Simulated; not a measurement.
# H2Os3Lu, r2SCAN: a self-consistent calculation at fixed positions

Program: an electronic-structure code (development build), plane waves with its own PAW datasets. The cell is a known structure type with other elements put in, then strained and with its atoms displaced. It was generated, and needn't be a real material.

## Input

Lengths are in Å, energies in eV and positions fractional. Keys for the starting density, mixing and convergence are left out.

```yaml
crystal:
  lattice:
    - [5.386343, -0.0361, 0.029185]
    - [-2.724435, 4.73707, -0.010646]
    - [0.016393, 0.002559, 3.025616]
  atoms:
    - { symbol: H, position: [0.342929, 0.677482, 0.992447] }
    - { symbol: H, position: [0.667687, 0.342724, 0.006124] }
    - { symbol: Os, position: [0.490796, 0.002909, 0.506578] }
    - { symbol: Os, position: [0.507699, 0.494722, 0.473603] }
    - { symbol: Os, position: [0.010856, 0.50425, 0.50076] }
    - { symbol: Lu, position: [0.016264, 0.997091, 0.033586] }
kpoints:
  mp_grid: { grid: [4, 4, 6], shift: [0.0, 0.0, 0.0] }
magnetization:
  spin_polarized: false
scf:
  occupations: { method: cold, width: 0.0699 }
  lower_state_search: "off"
hamiltonian:
  pseudopotentials: { kind: paw }
  xc: r2scan
basis:
  ecutwfc: 500
```

## Result

- Free energy: -48965.4714 eV per cell, -8160.9119 eV per atom (its zero depends on the PAW datasets)
- Energy extrapolated to zero smearing: -48965.4707 eV per cell
- Valence electrons: 75
- k-points at the start of the run: 52
- Spin: not polarised

Electrons near each atom are the smooth valence density's integral over a sphere (radii in Å: H 0.66, Os 1.40, Lu 1.40). The spheres may overlap, only waves up to 11 Å⁻¹ are summed, and the values aren't ionic charges.

| Atom | Electrons |
|---|---|
| H 1 | 0.57 |
| H 2 | 0.58 |
| Os 3 | 14.87 |
| Os 4 | 14.87 |
| Os 5 | 14.85 |
| Lu 6 | 23.01 |

Long-wave Fourier components of the smooth valence density, as its integral over the cell times exp(-iG·r), in electrons:

| h k l | d, Å | Re | Im |
|---|---|---|---|
| 0 1 0 | 4.719 | 7.65 | 0.13 |
| 1 -1 0 | 4.705 | 7.52 | -4.02 |
| 1 0 0 | 4.651 | 7.48 | -3.09 |
| 0 0 1 | 3.026 | -9.24 | -4.73 |
| 1 -2 0 | 2.732 | 8.92 | -2.09 |
| 1 1 0 | 2.701 | 8.94 | -1.13 |
| 2 -1 0 | 2.693 | 8.60 | -0.51 |
| 1 -1 1 | 2.555 | 21.6 | -5.75 |
| 0 1 1 | 2.549 | 21.9 | -1.24 |
| 1 0 1 | 2.548 | 21.6 | -3.19 |
| 0 1 -1 | 2.545 | 21.9 | 2.23 |
| 1 -1 -1 | 2.535 | 22.5 | 3.83 |
| 1 0 -1 | 2.524 | 21.9 | 1.34 |
| 0 2 0 | 2.359 | 34.1 | 0.44 |

This state isn't known to be the ground state.
